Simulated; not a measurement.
# ScPd2Sn, r2SCAN: a self-consistent calculation at fixed positions

Program: an electronic-structure code (development build), plane waves with its own PAW datasets. The cell is a known structure type with other elements put in, at an estimated volume. It was generated, and needn't be a real material.

## Input

Lengths are in Å, energies in eV and positions fractional. Keys for the starting density, mixing and convergence are left out.

```yaml
crystal:
  lattice:
    - [0.0, 3.244221, 3.244221]
    - [3.244221, 0.0, 3.244221]
    - [3.244221, 3.244221, 0.0]
  atoms:
    - { symbol: Sc, position: [0.0, 0.0, 0.0] }
    - { symbol: Pd, position: [0.25, 0.25, 0.25] }
    - { symbol: Pd, position: [0.75, 0.75, 0.75] }
    - { symbol: Sn, position: [0.5, 0.5, 0.5] }
kpoints:
  mp_grid: { grid: [5, 5, 5], shift: [0.0, 0.0, 0.0] }
magnetization:
  spin_polarized: false
scf:
  occupations: { method: fermi_dirac }
  lower_state_search: "off"
hamiltonian:
  pseudopotentials: { kind: paw }
  xc: r2scan
basis:
  ecutwfc: 500
```

## Result

- Free energy: -22154.3005 eV per cell, -5538.5751 eV per atom (its zero depends on the PAW datasets)
- Energy extrapolated to zero smearing: -22154.2649 eV per cell
- Valence electrons: 61
- k-points at the start of the run: 10
- Spin: not polarised

Electrons near each atom are the smooth valence density's integral over a sphere (radii in Å: Sc 1.40, Pd 1.40, Sn 1.40). The spheres may overlap, only waves up to 11 Å⁻¹ are summed, and the values aren't ionic charges.

| Atom | Electrons |
|---|---|
| Sc 1 | 9.60 |
| Pd 2 | 17.46 |
| Pd 3 | 17.46 |
| Sn 4 | 12.39 |

Long-wave Fourier components of the smooth valence density, as its integral over the cell times exp(-iG·r), in electrons:

| h k l | d, Å | Re | Im |
|---|---|---|---|
| 0 1 0 | 3.746 | -2.22 | 0.00 |
| 1 0 0 | 3.746 | -2.22 | 0.00 |
| 1 1 1 | 3.746 | -2.22 | 0.00 |
| 0 0 1 | 3.746 | -2.22 | 0.00 |
| 0 1 1 | 3.244 | -9.41 | 0.00 |
| 1 0 1 | 3.244 | -9.41 | 0.00 |
| 1 1 0 | 3.244 | -9.41 | 0.00 |
| 1 1 2 | 2.294 | 28.8 | 0.00 |
| 1 -1 0 | 2.294 | 28.8 | 0.00 |
| 0 1 -1 | 2.294 | 28.8 | 0.00 |
| 1 0 -1 | 2.294 | 28.8 | 0.00 |
| 1 2 1 | 2.294 | 28.8 | 0.00 |
| 2 1 1 | 2.294 | 28.8 | 0.00 |
| 0 1 2 | 1.956 | -1.13 | 0.00 |

This state isn't known to be the ground state.
